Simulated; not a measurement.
# Dy2Pb6, PBE: a self-consistent calculation at fixed positions

Program: an electronic-structure code (development build), plane waves with its own PAW datasets. The cell matches entry 1524912 of the Crystallography Open Database, at 0.982 times its volume per atom.

## Input

Lengths are in Å, energies in eV and positions fractional. Keys for the starting density, mixing and convergence are left out.

```yaml
crystal:
  lattice:
    - [9.55466789, 0.0, 0.0]
    - [0.0, 4.77733395, 0.0]
    - [0.0, 0.0, 4.77733395]
  atoms:
    - { symbol: Dy, position: [0.0, 0.0, 0.0] }
    - { symbol: Dy, position: [0.5, 0.0, 0.0] }
    - { symbol: Pb, position: [0.0, 0.5, 0.5] }
    - { symbol: Pb, position: [0.5, 0.5, 0.5] }
    - { symbol: Pb, position: [0.25, 0.0, 0.5] }
    - { symbol: Pb, position: [0.75, 0.0, 0.5] }
    - { symbol: Pb, position: [0.25, 0.5, 0.0] }
    - { symbol: Pb, position: [0.75, 0.5, 0.0] }
kpoints:
  mp_grid: { grid: [2, 4, 4], shift: [0.5, 0.5, 0.5] }
magnetization:
  spin_polarized: true
scf:
  occupations: { method: fermi_dirac }
hamiltonian:
  pseudopotentials: { kind: paw }
  xc: pbe
basis:
  ecutwfc: 420
```

## Result

- Free energy: -92651.9897 eV per cell, -11581.4987 eV per atom (its zero depends on the PAW datasets)
- Energy extrapolated to zero smearing: -92651.8260 eV per cell
- Valence electrons: 124
- k-points at the start of the run: 16 (the crystal's symmetry wasn't imposed)
- Spin: collinear
- Total spin moment of the cell: about 9.2 μB

Electrons near each atom are the smooth valence density's integral over a sphere (radii in Å: Dy 1.40, Pb 1.40). The spheres may overlap, only waves up to 11 Å⁻¹ are summed, and the values aren't ionic charges. The spin moments are the program's own, from other spheres that don't overlap.

| Atom | Electrons | Spin moment, μB |
|---|---|---|
| Dy 1 | 17.82 | 4.55 |
| Dy 2 | 17.82 | 4.55 |
| Pb 3 | 12.09 | 0.00 |
| Pb 4 | 12.09 | 0.00 |
| Pb 5 | 12.09 | 0.00 |
| Pb 6 | 12.09 | 0.00 |
| Pb 7 | 12.09 | 0.00 |
| Pb 8 | 12.09 | 0.00 |

Long-wave Fourier components of the smooth valence density, as its integral over the cell times exp(-iG·r), in electrons:

| h k l | d, Å | Re | Im |
|---|---|---|---|
| 0 0 1 | 4.777 | 11.0 | 0.00 |
| 0 1 0 | 4.777 | 11.0 | 0.00 |
| 2 0 0 | 4.777 | 11.0 | 0.00 |
| 0 1 1 | 3.378 | 10.3 | 0.00 |
| 0 1 -1 | 3.378 | 10.3 | 0.00 |
| 2 0 1 | 3.378 | 10.3 | 0.00 |
| 2 0 -1 | 3.378 | 10.3 | 0.00 |
| 2 1 0 | 3.378 | 10.3 | 0.00 |
| 2 -1 0 | 3.378 | 10.3 | 0.00 |
| 2 1 1 | 2.758 | 64.4 | 0.00 |
| 2 1 -1 | 2.758 | 64.4 | 0.00 |
| 2 -1 1 | 2.758 | 64.4 | 0.00 |
| 2 -1 -1 | 2.758 | 64.4 | 0.00 |
| 0 0 2 | 2.389 | 54.7 | 0.00 |

This state isn't known to be the ground state. An open f shell has many self-consistent states, and a run often ends in a higher one.
